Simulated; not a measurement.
# Mo2Ni6, HSE06: a self-consistent calculation at fixed positions

Program: an electronic-structure code (development build), plane waves with its own PAW datasets. The cell is a known structure type with other elements put in, then strained and with its atoms displaced. It was generated, and needn't be a real material.

## Input

Lengths are in Å, energies in eV and positions fractional. Keys for the starting density, mixing and convergence are left out.

```yaml
crystal:
  lattice:
    - [5.167221, 0.146779, 0.050567]
    - [-2.456496, 4.243908, -0.029731]
    - [0.040581, -0.004121, 4.104146]
  atoms:
    - { symbol: Mo, position: [0.388466, 0.642961, 0.228917] }
    - { symbol: Mo, position: [0.595703, 0.333001, 0.740661] }
    - { symbol: Ni, position: [0.818049, 0.652002, 0.265341] }
    - { symbol: Ni, position: [0.163163, 0.835074, 0.718899] }
    - { symbol: Ni, position: [0.32887, 0.170582, 0.258627] }
    - { symbol: Ni, position: [0.155802, 0.304439, 0.777675] }
    - { symbol: Ni, position: [0.872536, 0.19681, 0.203454] }
    - { symbol: Ni, position: [0.695502, 0.813153, 0.702261] }
kpoints:
  mp_grid: { grid: [2, 3, 3], shift: [0, 0, 0] }
magnetization:
  spin_polarized: false
scf:
  occupations: { method: gaussian, width: 0.018 }
hamiltonian:
  pseudopotentials: { kind: paw }
  xc: hse06
basis:
  ecutwfc: 420
```

## Result

The hybrid ran on the mesh above. Its free energy and density were then corrected to a 4×4×5 mesh, by adding the change that a PBE run showed between the two meshes.

- Free energy: -44937.7586 eV per cell, -5617.2198 eV per atom (its zero depends on the PAW datasets)
- Valence electrons: 136
- k-points at the start of the run: 10
- Spin: not polarised

Electrons near each atom are the smooth valence density's integral over a sphere (radii in Å: Mo 1.40, Ni 1.38). The spheres may overlap, only waves up to 11 Å⁻¹ are summed, and the values aren't ionic charges.

| Atom | Electrons |
|---|---|
| Mo 1 | 13.04 |
| Mo 2 | 13.15 |
| Ni 3 | 18.55 |
| Ni 4 | 18.07 |
| Ni 5 | 18.60 |
| Ni 6 | 18.55 |
| Ni 7 | 18.12 |
| Ni 8 | 18.58 |

Long-wave Fourier components of the smooth valence density, as the integral over the cell of the density times exp(-iG·r), in electrons:

| h k l | d, Å | Re | Im |
|---|---|---|---|
| 1 0 0 | 4.545 | 4.98 | -0.75 |
| 1 -1 0 | 4.319 | 21.7 | -3.31 |
| 0 1 0 | 4.312 | 0.78 | -3.47 |
| 0 0 1 | 4.104 | -2.02 | -0.37 |
| 1 0 1 | 3.070 | 14.5 | -0.86 |
| 1 0 -1 | 3.022 | -7.54 | -3.41 |
| 1 -1 1 | 3.002 | -7.23 | 10.8 |
| 0 1 -1 | 2.977 | 9.28 | -16.5 |
| 0 1 1 | 2.968 | -14.1 | -5.90 |
| 1 -1 -1 | 2.949 | 1.03 | 5.69 |
| 2 -1 0 | 2.580 | -14.9 | 8.90 |
| 1 1 0 | 2.575 | -13.7 | -8.54 |
| 1 -2 0 | 2.452 | -14.8 | -2.82 |
| 2 0 0 | 2.273 | -30.2 | 1.96 |

This state isn't known to be the ground state. Spin polarisation was switched off, and a magnetic state may lie much lower.
